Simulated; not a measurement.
# Zn4In2B4RhHf, PBE: a self-consistent calculation at fixed positions

Program: an electronic-structure code (development build), plane waves with its own PAW datasets. The cell is a stack of two films. It was generated, and needn't be a real material.

## Input

Lengths are in Å, energies in eV and positions fractional. Keys for the starting density, mixing and convergence are left out.

```yaml
crystal:
  lattice:
    - [3.195241, -0.002332, -0.034983]
    - [-0.002342, 3.176691, 0.025982]
    - [-0.175335, 0.129677, 16.180705]
  atoms:
    - { symbol: Zn, position: [0.870481, 0.926108, 0.313603] }
    - { symbol: Zn, position: [0.861822, 0.406222, 0.6762] }
    - { symbol: Zn, position: [0.867894, 0.425464, 0.154746] }
    - { symbol: Zn, position: [0.861668, 0.907111, 0.521427] }
    - { symbol: In, position: [0.369984, 0.933508, 0.049672] }
    - { symbol: In, position: [0.371012, 0.432488, 0.417584] }
    - { symbol: B, position: [0.372116, 0.907591, 0.202987] }
    - { symbol: B, position: [0.365649, 0.425559, 0.57017] }
    - { symbol: B, position: [0.358062, 0.424859, 0.268567] }
    - { symbol: B, position: [0.362678, 0.936076, 0.630488] }
    - { symbol: Rh, position: [0.494375, 0.32756, 0.809788] }
    - { symbol: Hf, position: [0.988276, 0.833687, 0.911246] }
kpoints:
  mp_grid: { grid: [6, 6, 2], shift: [0.5, 0.0, 0.5] }
magnetization:
  spin_polarized: false
scf:
  occupations: { method: fermi_dirac }
  lower_state_search: "off"
hamiltonian:
  pseudopotentials: { kind: paw }
  xc: pbe
basis:
  ecutwfc: 420
```

## Result

- Free energy: -47213.3833 eV per cell, -3934.4486 eV per atom (its zero depends on the PAW datasets)
- Energy extrapolated to zero smearing: -47213.2981 eV per cell
- Valence electrons: 129
- k-points at the start of the run: 36
- Spin: not polarised

Electrons near each atom are the smooth valence density's integral over a sphere (radii in Å: Zn 1.40, In 1.40, B 1.15, Rh 1.40, Hf 1.40). The spheres may overlap, only waves up to 11 Å⁻¹ are summed, and the values aren't ionic charges.

| Atom | Electrons |
|---|---|
| Zn 1 | 11.56 |
| Zn 2 | 11.50 |
| Zn 3 | 11.52 |
| Zn 4 | 11.55 |
| In 5 | 11.78 |
| In 6 | 11.71 |
| B 7 | 2.90 |
| B 8 | 2.96 |
| B 9 | 2.92 |
| B 10 | 2.86 |
| Rh 11 | 16.20 |
| Hf 12 | 24.10 |

Long-wave Fourier components of the smooth valence density, as its integral over the cell times exp(-iG·r), in electrons:

| h k l | d, Å | Re | Im |
|---|---|---|---|
| 0 0 1 | 16.176 | 9.83 | 8.09 |
| 0 0 2 | 8.088 | 3.54 | 15.9 |
| 0 0 3 | 5.392 | -8.88 | 8.07 |
| 0 0 4 | 4.044 | -14.7 | 2.89 |
| 0 0 5 | 3.235 | -16.8 | 0.87 |
| 1 0 0 | 3.195 | 14.9 | 10.8 |
| 0 1 0 | 3.176 | 3.86 | 5.61 |
| 1 0 -1 | 3.147 | 6.44 | -5.96 |
| 0 1 1 | 3.126 | 12.6 | 5.23 |
| 1 0 1 | 3.121 | 3.36 | -6.61 |
| 0 1 -1 | 3.107 | 3.94 | 13.9 |
| 1 0 -2 | 2.994 | -1.19 | -11.1 |
| 0 1 2 | 2.973 | 6.71 | 29.2 |
| 1 0 2 | 2.949 | 12.1 | -7.57 |

This state isn't known to be the ground state.
